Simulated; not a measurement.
# H2C2Li2, a composed functional: a self-consistent calculation at fixed positions

Program: an electronic-structure code (development build), plane waves with its own PAW datasets. The cell is a known structure type with other elements put in, at an estimated volume. It was generated, and needn't be a real material.

## Input

Lengths are in Å, energies in eV and positions fractional. Keys for the starting density, mixing and convergence are left out.

```yaml
crystal:
  lattice:
    - [3.520079, 0.0, 0.0]
    - [0.0, 3.520079, 0.0]
    - [0.0, 0.0, 4.302319]
  atoms:
    - { symbol: H, position: [0.0, 0.5, 0.1941] }
    - { symbol: H, position: [0.5, 0.0, 0.8059] }
    - { symbol: C, position: [0.0, 0.5, 0.4072] }
    - { symbol: C, position: [0.5, 0.0, 0.5928] }
    - { symbol: Li, position: [0.0, 0.0, 0.0] }
    - { symbol: Li, position: [0.5, 0.5, 0.0] }
kpoints:
  mp_grid: { grid: [3, 3, 3], shift: [0, 0, 0] }
magnetization:
  spin_polarized: false
scf:
  occupations: { method: fermi_dirac }
hamiltonian:
  pseudopotentials: { kind: paw }
  xc:
    exchange: hjs_pbesol
    correlation: pbesol
    exx: { coeff: 0.285, omega: 0.287 }
total_charge: -1
basis:
  ecutwfc: 420
```

## Result

The hybrid ran on the mesh above. Its free energy and density were then corrected to a 5×5×4 mesh, by adding the change that a PBEsol run showed between the two meshes.

- Free energy: -918.8887 eV per cell, -153.1481 eV per atom (its zero depends on the PAW datasets)
- Valence electrons: 17
- k-points at the start of the run: 6
- Spin: not polarised

Electrons near each atom are the smooth valence density's integral over a sphere (radii in Å: H 0.66, C 1.06, Li 1.40). The spheres may overlap, only waves up to 11 Å⁻¹ are summed, and the values aren't ionic charges.

| Atom | Electrons |
|---|---|
| H 1 | 1.16 |
| H 2 | 1.16 |
| C 3 | 3.80 |
| C 4 | 3.80 |
| Li 5 | 3.01 |
| Li 6 | 3.01 |

Long-wave Fourier components of the smooth valence density, as its integral over the cell times exp(-iG·r), in electrons:

| h k l | d, Å | Re | Im |
|---|---|---|---|
| 0 0 1 | 4.302 | -0.55 | 0.00 |
| 0 1 1 | 2.724 | 0.00 | 3.35 |
| 0 1 -1 | 2.724 | 0.00 | -3.35 |
| 1 0 1 | 2.724 | 0.00 | -3.35 |
| 1 0 -1 | 2.724 | 0.00 | 3.35 |
| 1 1 0 | 2.489 | -1.45 | 0.00 |
| 1 -1 0 | 2.489 | -1.45 | 0.00 |
| 1 1 1 | 2.155 | 5.01 | 0.00 |
| 1 1 -1 | 2.155 | 5.01 | 0.00 |
| 1 -1 1 | 2.155 | 5.01 | 0.00 |
| 1 -1 -1 | 2.155 | 5.01 | 0.00 |
| 0 0 2 | 2.151 | 3.39 | 0.00 |
| 0 1 2 | 1.835 | 0.00 | -0.98 |
| 0 1 -2 | 1.835 | 0.00 | 0.98 |

This state isn't known to be the ground state.
